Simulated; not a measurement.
# Cl6HfTe4, r2SCAN: a self-consistent calculation at fixed positions

Program: an electronic-structure code (development build), plane waves with its own PAW datasets. The cell is disordered. It was generated, and needn't be a real material.

## Input

Lengths are in Å, energies in eV and positions fractional. Keys for the starting density, mixing and convergence are left out.

```yaml
crystal:
  lattice:
    - [7.458868, -0.413164, 1.855151]
    - [-0.381754, 6.302594, 1.124809]
    - [0.268837, 0.883354, 8.44686]
  atoms:
    - { symbol: Cl, position: [0.170006, 0.157319, 0.272418] }
    - { symbol: Cl, position: [0.85879, 0.142845, 0.629436] }
    - { symbol: Hf, position: [0.982381, 0.57967, 0.816844] }
    - { symbol: Cl, position: [0.546635, 0.404081, 0.116419] }
    - { symbol: Cl, position: [0.318877, 0.723999, 0.98848] }
    - { symbol: Cl, position: [0.60026, 0.066682, 0.409999] }
    - { symbol: Cl, position: [0.893044, 0.455405, 0.261379] }
    - { symbol: Te, position: [0.306563, 0.686165, 0.374607] }
    - { symbol: Te, position: [0.632068, 0.559853, 0.587455] }
    - { symbol: Te, position: [0.894153, 0.975856, 0.082825] }
    - { symbol: Te, position: [0.261709, 0.142493, 0.702273] }
kpoints:
  mp_grid: { grid: [3, 3, 3], shift: [0.5, 0.5, 0.5] }
magnetization:
  spin_polarized: false
scf:
  occupations: { method: fermi_dirac }
  lower_state_search: "off"
hamiltonian:
  pseudopotentials: { kind: paw }
  xc: r2scan
basis:
  ecutwfc: 500
```

## Result

- Free energy: -50208.0317 eV per cell, -4564.3665 eV per atom (its zero depends on the PAW datasets)
- Energy extrapolated to zero smearing: -50207.8089 eV per cell
- Valence electrons: 132
- k-points at the start of the run: 14
- Spin: not polarised

Electrons near each atom are the smooth valence density's integral over a sphere (radii in Å: Cl 1.28, Hf 1.40, Te 1.40). The spheres may overlap, only waves up to 11 Å⁻¹ are summed, and the values aren't ionic charges.

| Atom | Electrons |
|---|---|
| Cl 1 | 5.99 |
| Cl 2 | 6.04 |
| Hf 3 | 23.23 |
| Cl 4 | 6.01 |
| Cl 5 | 6.03 |
| Cl 6 | 6.01 |
| Cl 7 | 6.02 |
| Te 8 | 13.66 |
| Te 9 | 13.70 |
| Te 10 | 13.69 |
| Te 11 | 13.69 |

Long-wave Fourier components of the smooth valence density, as its integral over the cell times exp(-iG·r), in electrons:

| h k l | d, Å | Re | Im |
|---|---|---|---|
| 0 0 1 | 7.806 | -4.47 | 10.4 |
| 1 0 0 | 7.337 | 17.2 | -2.58 |
| 1 0 1 | 6.366 | 23.2 | 17.4 |
| 0 1 0 | 6.095 | -15.0 | 8.57 |
| 0 1 1 | 5.722 | 3.99 | -8.36 |
| 1 -1 0 | 5.083 | -2.25 | -8.85 |
| 1 0 -1 | 4.698 | 22.7 | -10.5 |
| 1 1 1 | 4.683 | 2.85 | -10.8 |
| 1 1 0 | 4.373 | 2.54 | -4.95 |
| 1 -1 -1 | 4.359 | -22.3 | -1.59 |
| 0 1 -1 | 4.221 | 3.20 | 17.5 |
| 1 -1 1 | 4.167 | 20.4 | -4.28 |
| 1 0 2 | 3.966 | -1.58 | 22.3 |
| 0 0 2 | 3.903 | -13.7 | -2.63 |

This state isn't known to be the ground state.
